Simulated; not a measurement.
# CsF, Hartree-Fock: a self-consistent calculation at fixed positions

Program: an electronic-structure code (development build), plane waves with its own PAW datasets. The cell is a known structure type with other elements put in, then strained and with its atoms displaced. It was generated, and needn't be a real material.

## Input

Lengths are in Å, energies in eV and positions fractional. Keys for the starting density, mixing and convergence are left out.

```yaml
crystal:
  lattice:
    - [-0.001196, 2.81065, 2.811691]
    - [2.811603, -0.000908, 2.811404]
    - [2.812726, 2.811486, -0.002031]
  atoms:
    - { symbol: Cs, position: [0.01719, 0.937348, 0.990091] }
    - { symbol: F, position: [0.518608, 0.482287, 0.484288] }
kpoints:
  mp_grid: { grid: [3, 3, 3], shift: [0, 0, 0] }
magnetization:
  spin_polarized: false
scf:
  occupations: { method: gaussian, width: 0.0197 }
hamiltonian:
  pseudopotentials: { kind: paw }
  xc: hf
basis:
  ecutwfc: 420
```

## Result

The hybrid ran on the mesh above. Its free energy and density were then corrected to a 6×6×6 mesh, by adding the change that a PBE run showed between the two meshes.

- Free energy: -6407.5419 eV per cell, -3203.7709 eV per atom (its zero depends on the PAW datasets)
- Valence electrons: 16
- k-points at the start of the run: 14
- Spin: not polarised

Electrons near each atom are the smooth valence density's integral over a sphere (radii in Å: Cs 1.40, F 0.96). The spheres may overlap, only waves up to 11 Å⁻¹ are summed, and the values aren't ionic charges.

| Atom | Electrons |
|---|---|
| Cs 1 | 6.74 |
| F 2 | 6.85 |

Long-wave Fourier components of the smooth valence density, as the integral over the cell of the density times exp(-iG·r), in electrons:

| h k l | d, Å | Re | Im |
|---|---|---|---|
| 0 0 1 | 3.249 | -2.40 | -0.36 |
| 1 0 0 | 3.248 | -2.40 | 0.31 |
| 0 1 0 | 3.247 | -2.65 | 0.66 |
| 1 1 1 | 3.246 | -2.60 | 0.62 |
| 0 1 1 | 2.813 | 7.72 | 2.30 |
| 1 1 0 | 2.813 | 7.99 | 0.71 |
| 1 0 1 | 2.812 | 8.09 | -0.22 |
| 1 0 -1 | 1.990 | 4.48 | -0.96 |
| 0 1 -1 | 1.989 | 4.55 | 0.23 |
| 1 -1 0 | 1.988 | 4.41 | -1.17 |
| 1 1 2 | 1.988 | 4.46 | 0.98 |
| 1 2 1 | 1.988 | 4.35 | 1.18 |
| 2 1 1 | 1.988 | 4.56 | 0.03 |
| 1 1 -1 | 1.697 | -3.30 | 0.35 |

This state isn't known to be the ground state.
